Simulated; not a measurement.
# K2ScF6Na, a composed functional: a self-consistent calculation at fixed positions

Program: an electronic-structure code (development build), plane waves with its own PAW datasets. The cell is strained, with displaced atoms. It was generated, and needn't be a real material.

## Input

Lengths are in Å, energies in eV and positions fractional. Keys for the starting density, mixing and convergence are left out.

```yaml
crystal:
  lattice:
    - [-0.000527, 4.278105, 4.30948]
    - [4.211913, 0.06501, 4.243943]
    - [4.232768, 4.233423, 0.044155]
  atoms:
    - { symbol: K, position: [0.214156, 0.279546, 0.266826] }
    - { symbol: K, position: [0.755492, 0.752006, 0.738795] }
    - { symbol: Sc, position: [0.025005, 0.985661, 0.987315] }
    - { symbol: F, position: [0.758113, 0.242112, 0.240676] }
    - { symbol: F, position: [0.236517, 0.779063, 0.233293] }
    - { symbol: F, position: [0.221716, 0.764588, 0.76246] }
    - { symbol: F, position: [0.769225, 0.205619, 0.786155] }
    - { symbol: F, position: [0.238384, 0.239018, 0.731221] }
    - { symbol: F, position: [0.775961, 0.763832, 0.231154] }
    - { symbol: Na, position: [0.488328, 0.487894, 0.522893] }
kpoints:
  mp_grid: { grid: [2, 2, 2], shift: [0, 0, 0] }
magnetization:
  spin_polarized: false
scf:
  occupations: { method: fermi_dirac }
hamiltonian:
  pseudopotentials: { kind: paw }
  xc: { exchange: pbe, correlation: pbe, exx: { coeff: 0.265 } }
basis:
  ecutwfc: 420
```

## Result

The hybrid ran on the mesh above. Its free energy and density were then corrected to a 4×4×4 mesh, by adding the change that a PBE run showed between the two meshes.

- Free energy: -11567.1730 eV per cell, -1156.7173 eV per atom (its zero depends on the PAW datasets)
- Valence electrons: 80
- k-points at the start of the run: 8
- Spin: not polarised

Electrons near each atom are the smooth valence density's integral over a sphere (radii in Å: K 1.40, Sc 1.40, F 0.96, Na 1.40). The spheres may overlap, only waves up to 11 Å⁻¹ are summed, and the values aren't ionic charges.

| Atom | Electrons |
|---|---|
| K 1 | 7.81 |
| K 2 | 7.80 |
| Sc 3 | 10.49 |
| F 4 | 6.75 |
| F 5 | 6.78 |
| F 6 | 6.80 |
| F 7 | 6.79 |
| F 8 | 6.78 |
| F 9 | 6.77 |
| Na 10 | 8.51 |

Long-wave Fourier components of the smooth valence density, as its integral over the cell times exp(-iG·r), in electrons:

| h k l | d, Å | Re | Im |
|---|---|---|---|
| 1 0 0 | 4.930 | 6.68 | -1.60 |
| 1 1 1 | 4.930 | 4.57 | 0.18 |
| 0 0 1 | 4.862 | 2.45 | 1.56 |
| 0 1 0 | 4.830 | 4.30 | 0.33 |
| 1 1 0 | 4.253 | 15.2 | 2.25 |
| 0 1 1 | 4.223 | 15.3 | 3.90 |
| 1 0 1 | 4.222 | 15.5 | 0.47 |
| 2 1 1 | 3.036 | 12.4 | 1.79 |
| 1 0 -1 | 3.004 | 11.7 | 2.57 |
| 1 1 2 | 2.993 | 11.6 | 2.01 |
| 1 2 1 | 2.989 | 11.9 | -0.55 |
| 1 -1 0 | 2.978 | 12.0 | -0.28 |
| 0 1 -1 | 2.958 | 12.6 | 0.87 |
| 2 1 0 | 2.582 | -4.04 | -2.27 |

This state isn't known to be the ground state.
